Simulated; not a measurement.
# La2In2Se4O2, PBE: a self-consistent calculation at fixed positions

Program: an electronic-structure code (development build), plane waves with its own PAW datasets. The cell is a known structure type with other elements put in, at an estimated volume. It was generated, and needn't be a real material.

## Input

Lengths are in Å, energies in eV and positions fractional. Keys for the starting density, mixing and convergence are left out.

```yaml
crystal:
  lattice:
    - [4.2307, 0.0, 0.0]
    - [0.0, 4.214676, 0.0]
    - [0.0, 0.0, 13.147322]
  atoms:
    - { symbol: La, position: [0.25, 0.25, 0.09806] }
    - { symbol: La, position: [0.75, 0.75, 0.90194] }
    - { symbol: In, position: [0.25, 0.25, 0.60783] }
    - { symbol: In, position: [0.75, 0.75, 0.39217] }
    - { symbol: Se, position: [0.25, 0.25, 0.4116] }
    - { symbol: Se, position: [0.75, 0.75, 0.5884] }
    - { symbol: Se, position: [0.25, 0.25, 0.7909] }
    - { symbol: Se, position: [0.75, 0.75, 0.2091] }
    - { symbol: O, position: [0.75, 0.25, 0.0] }
    - { symbol: O, position: [0.25, 0.75, 0.0] }
kpoints:
  mp_grid: { grid: [4, 4, 2], shift: [0.5, 0.0, 0.5] }
magnetization:
  spin_polarized: false
scf:
  occupations: { method: fermi_dirac }
  lower_state_search: "off"
hamiltonian:
  pseudopotentials: { kind: paw }
  xc: pbe
basis:
  ecutwfc: 420
```

## Result

- Free energy: -46719.7189 eV per cell, -4671.9719 eV per atom (its zero depends on the PAW datasets)
- Energy extrapolated to zero smearing: -46719.7187 eV per cell
- Valence electrons: 124
- k-points at the start of the run: 6
- Spin: not polarised

Electrons near each atom are the smooth valence density's integral over a sphere (radii in Å: La 1.40, In 1.40, Se 1.40, O 0.95). The spheres may overlap, only waves up to 11 Å⁻¹ are summed, and the values aren't ionic charges.

| Atom | Electrons |
|---|---|
| La 1 | 8.15 |
| La 2 | 8.15 |
| In 3 | 11.44 |
| In 4 | 11.44 |
| Se 5 | 15.04 |
| Se 6 | 15.04 |
| Se 7 | 15.12 |
| Se 8 | 15.12 |
| O 9 | 5.63 |
| O 10 | 5.63 |

Long-wave Fourier components of the smooth valence density, as its integral over the cell times exp(-iG·r), in electrons:

| h k l | d, Å | Re | Im |
|---|---|---|---|
| 0 0 1 | 13.147 | -9.40 | 0.00 |
| 0 0 2 | 6.574 | 9.49 | 0.00 |
| 0 0 3 | 4.382 | -0.09 | 0.00 |
| 1 0 1 | 4.027 | 16.1 | 0.00 |
| 1 0 -1 | 4.027 | -16.1 | 0.00 |
| 0 1 1 | 4.013 | 16.1 | 0.00 |
| 0 1 -1 | 4.013 | -16.1 | 0.00 |
| 1 0 2 | 3.558 | 6.97 | 0.00 |
| 1 0 -2 | 3.558 | -6.97 | 0.00 |
| 0 1 2 | 3.548 | 6.99 | 0.00 |
| 0 1 -2 | 3.548 | -6.99 | 0.00 |
| 0 0 4 | 3.287 | -14.1 | 0.00 |
| 1 0 3 | 3.044 | -32.3 | 0.00 |
| 1 0 -3 | 3.044 | 32.3 | 0.00 |

This state isn't known to be the ground state.
